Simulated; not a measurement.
# Ge2Cd2Br2Se4, PBEsol: a self-consistent calculation at fixed positions

Program: an electronic-structure code (development build), plane waves with its own PAW datasets. The cell is a known structure type with other elements put in, at an estimated volume. It was generated, and needn't be a real material.

## Input

Lengths are in Å, energies in eV and positions fractional. Keys for the starting density, mixing and convergence are left out.

```yaml
crystal:
  lattice:
    - [0.0, 3.953519, 0.0]
    - [6.506058, -1.976759, 0.0]
    - [0.188222, 0.0, -9.714523]
  atoms:
    - { symbol: Ge, position: [0.28673, 0.57346, 0.31185] }
    - { symbol: Ge, position: [0.71327, 0.42654, 0.68815] }
    - { symbol: Cd, position: [0.0, 0.0, 0.0] }
    - { symbol: Cd, position: [0.0, 0.0, 0.5] }
    - { symbol: Br, position: [0.36487, 0.72974, 0.92411] }
    - { symbol: Br, position: [0.63513, 0.27026, 0.07589] }
    - { symbol: Se, position: [0.35424, 0.70848, 0.54971] }
    - { symbol: Se, position: [0.64576, 0.29152, 0.45029] }
    - { symbol: Se, position: [0.91539, 0.83078, 0.25877] }
    - { symbol: Se, position: [0.08461, 0.16922, 0.74123] }
kpoints:
  mp_grid: { grid: [5, 3, 2], shift: [0.0, 0.5, 0.0] }
magnetization:
  spin_polarized: false
scf:
  occupations: { method: fermi_dirac }
  lower_state_search: "off"
hamiltonian:
  pseudopotentials: { kind: paw }
  xc: pbesol
basis:
  ecutwfc: 420
```

## Result

- Free energy: -52048.2284 eV per cell, -5204.8228 eV per atom (its zero depends on the PAW datasets)
- Energy extrapolated to zero smearing: -52048.1323 eV per cell
- Valence electrons: 146
- k-points at the start of the run: 16
- Spin: not polarised

Electrons near each atom are the smooth valence density's integral over a sphere (radii in Å: Ge 1.40, Cd 1.40, Br 1.40, Se 1.40). The spheres may overlap, only waves up to 11 Å⁻¹ are summed, and the values aren't ionic charges.

| Atom | Electrons |
|---|---|
| Ge 1 | 12.63 |
| Ge 2 | 12.63 |
| Cd 3 | 18.67 |
| Cd 4 | 18.79 |
| Br 5 | 6.03 |
| Br 6 | 6.03 |
| Se 7 | 14.94 |
| Se 8 | 14.94 |
| Se 9 | 14.98 |
| Se 10 | 14.98 |

Long-wave Fourier components of the smooth valence density, as its integral over the cell times exp(-iG·r), in electrons:

| h k l | d, Å | Re | Im |
|---|---|---|---|
| 0 0 1 | 9.714 | -29.4 | 0.00 |
| 0 1 0 | 6.505 | 18.7 | 0.00 |
| 0 1 1 | 5.454 | 34.2 | 0.00 |
| 0 1 -1 | 5.357 | -8.03 | 0.00 |
| 0 0 2 | 4.857 | 17.8 | 0.00 |
| 0 1 2 | 3.929 | 25.1 | 0.00 |
| 0 1 -2 | 3.856 | 28.5 | 0.00 |
| 1 0 0 | 3.783 | 26.5 | 0.00 |
| 1 -1 0 | 3.783 | 26.5 | 0.00 |
| 1 -1 -1 | 3.532 | 11.8 | 0.00 |
| 1 0 1 | 3.532 | 11.8 | 0.00 |
| 1 0 -1 | 3.518 | 8.43 | 0.00 |
| 1 -1 1 | 3.518 | 8.43 | 0.00 |
| 0 2 0 | 3.252 | 2.10 | 0.00 |

This state isn't known to be the ground state.
